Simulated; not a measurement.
# BH3, r2SCAN: a self-consistent calculation at fixed positions

Program: an electronic-structure code (development build), plane waves with its own PAW datasets. The system is an isolated atom, molecule or cluster in a periodic box.

## Input

Lengths are in Å, energies in eV and positions fractional. Keys for the starting density, mixing and convergence are left out.

```yaml
crystal:
  lattice:
    - [12.737294, 0.0, 0.0]
    - [0.0, 12.50176, 0.0]
    - [0.0, 0.0, 11.428843]
  atoms:
    - { symbol: B, position: [0.489676216, 0.517874557, 0.490700169] }
    - { symbol: H, position: [0.423294459, 0.568730663, 0.471756075] }
    - { symbol: H, position: [0.576705541, 0.547547733, 0.476860218] }
    - { symbol: H, position: [0.477086002, 0.431269337, 0.528243925] }
kpoints:
  mp_grid: { grid: [1, 1, 1], shift: [0.0, 0.0, 0.0] }
magnetization:
  spin_polarized: false
scf:
  occupations: { method: fixed }
  lower_state_search: "off"
hamiltonian:
  pseudopotentials: { kind: paw }
  xc: r2scan
basis:
  ecutwfc: 500
```

## Result

- Free energy: -203.2631 eV per cell, -50.8158 eV per atom (its zero depends on the PAW datasets)
- Valence electrons: 6
- k-points at the start of the run: 1
- Spin: not polarised

Electrons near each atom are the smooth valence density's integral over a sphere (radii in Å: B 1.15, H 0.66). The spheres may overlap, only waves up to 11 Å⁻¹ are summed, and the values aren't ionic charges.

| Atom | Electrons |
|---|---|
| B 1 | 3.30 |
| H 2 | 0.90 |
| H 3 | 0.81 |
| H 4 | 0.81 |

Long-wave Fourier components of the smooth valence density, as its integral over the cell times exp(-iG·r), in electrons:

| h k l | d, Å | Re | Im |
|---|---|---|---|
| 1 0 0 | 12.737 | -5.54 | -0.32 |
| 0 1 0 | 12.502 | -5.54 | 0.60 |
| 0 0 1 | 11.429 | -5.74 | -0.30 |
| 1 1 0 | 8.922 | 5.13 | -0.23 |
| 1 -1 0 | 8.922 | 5.10 | 0.78 |
| 1 0 1 | 8.507 | 5.30 | 0.56 |
| 1 0 -1 | 8.507 | 5.30 | 0.04 |
| 0 1 1 | 8.435 | 5.53 | -0.29 |
| 0 1 -1 | 8.435 | 5.06 | -0.85 |
| 1 1 1 | 7.033 | -5.13 | -0.04 |
| 1 1 -1 | 7.033 | -4.68 | 0.49 |
| 1 -1 1 | 7.033 | -4.67 | -0.95 |
| 1 -1 -1 | 7.033 | -5.09 | -0.53 |
| 2 0 0 | 6.369 | 4.33 | 0.56 |

This state isn't known to be the ground state.
